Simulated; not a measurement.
# Tb2InO6, PBE: a self-consistent calculation at fixed positions

Program: an electronic-structure code (development build), plane waves with its own PAW datasets. The cell is a crystal's, with a point defect. It was generated, and needn't be a real material.

## Input

Lengths are in Å, energies in eV and positions fractional. Keys for the starting density, mixing and convergence are left out.

```yaml
crystal:
  lattice:
    - [-2.996108, 2.946938, 4.065407]
    - [2.904293, -2.868817, 3.954338]
    - [2.909962, 2.782665, -4.010222]
  atoms:
    - { symbol: Tb, position: [0.169008, 0.745969, 0.459277] }
    - { symbol: Tb, position: [0.777619, 0.269294, 0.506356] }
    - { symbol: In, position: [0.978481, 0.987164, 0.990287] }
    - { symbol: O, position: [0.281428, 0.312744, 0.083655] }
    - { symbol: O, position: [0.736138, 0.68821, 0.952979] }
    - { symbol: O, position: [0.229564, 0.233045, 0.501501] }
    - { symbol: O, position: [0.291781, 0.800799, 0.970542] }
    - { symbol: O, position: [0.828674, 0.755425, 0.500206] }
    - { symbol: O, position: [0.686172, 0.188715, 0.982337] }
kpoints:
  mp_grid: { grid: [4, 4, 5], shift: [0.0, 0.5, 0.0] }
magnetization:
  spin_polarized: false
scf:
  occupations: { method: fermi_dirac }
  lower_state_search: "off"
hamiltonian:
  pseudopotentials: { kind: paw }
  xc: pbe
basis:
  ecutwfc: 420
```

## Result

- Free energy: -28877.1527 eV per cell, -3208.5725 eV per atom (its zero depends on the PAW datasets)
- Energy extrapolated to zero smearing: -28876.3132 eV per cell
- Valence electrons: 87
- k-points at the start of the run: 40
- Spin: not polarised

Electrons near each atom are the smooth valence density's integral over a sphere (radii in Å: Tb 1.40, In 1.40, O 0.95). The spheres may overlap, only waves up to 11 Å⁻¹ are summed, and the values aren't ionic charges.

| Atom | Electrons |
|---|---|
| Tb 1 | 16.72 |
| Tb 2 | 16.52 |
| In 3 | 12.07 |
| O 4 | 5.40 |
| O 5 | 5.49 |
| O 6 | 5.47 |
| O 7 | 5.44 |
| O 8 | 5.58 |
| O 9 | 5.48 |

Long-wave Fourier components of the smooth valence density, as its integral over the cell times exp(-iG·r), in electrons:

| h k l | d, Å | Re | Im |
|---|---|---|---|
| 1 0 -1 | 4.752 | -0.23 | 1.53 |
| 1 0 0 | 4.702 | 17.8 | 2.22 |
| 0 1 0 | 4.660 | 8.01 | 1.09 |
| 0 1 -1 | 4.619 | 11.1 | 0.05 |
| 1 -1 0 | 4.141 | -7.47 | -8.45 |
| 0 0 1 | 4.020 | -8.67 | -1.92 |
| 1 1 -1 | 4.009 | -10.6 | -1.16 |
| 2 0 -1 | 2.922 | 17.5 | 3.45 |
| 1 -1 -1 | 2.906 | 19.5 | 5.61 |
| 1 -1 1 | 2.864 | 18.2 | 6.23 |
| 0 2 -1 | 2.840 | 23.2 | -3.51 |
| 1 1 -2 | 2.840 | 19.2 | -2.94 |
| 1 1 0 | 2.837 | 18.5 | 6.24 |
| 2 -1 -1 | 2.513 | 17.6 | 4.70 |

This state isn't known to be the ground state.
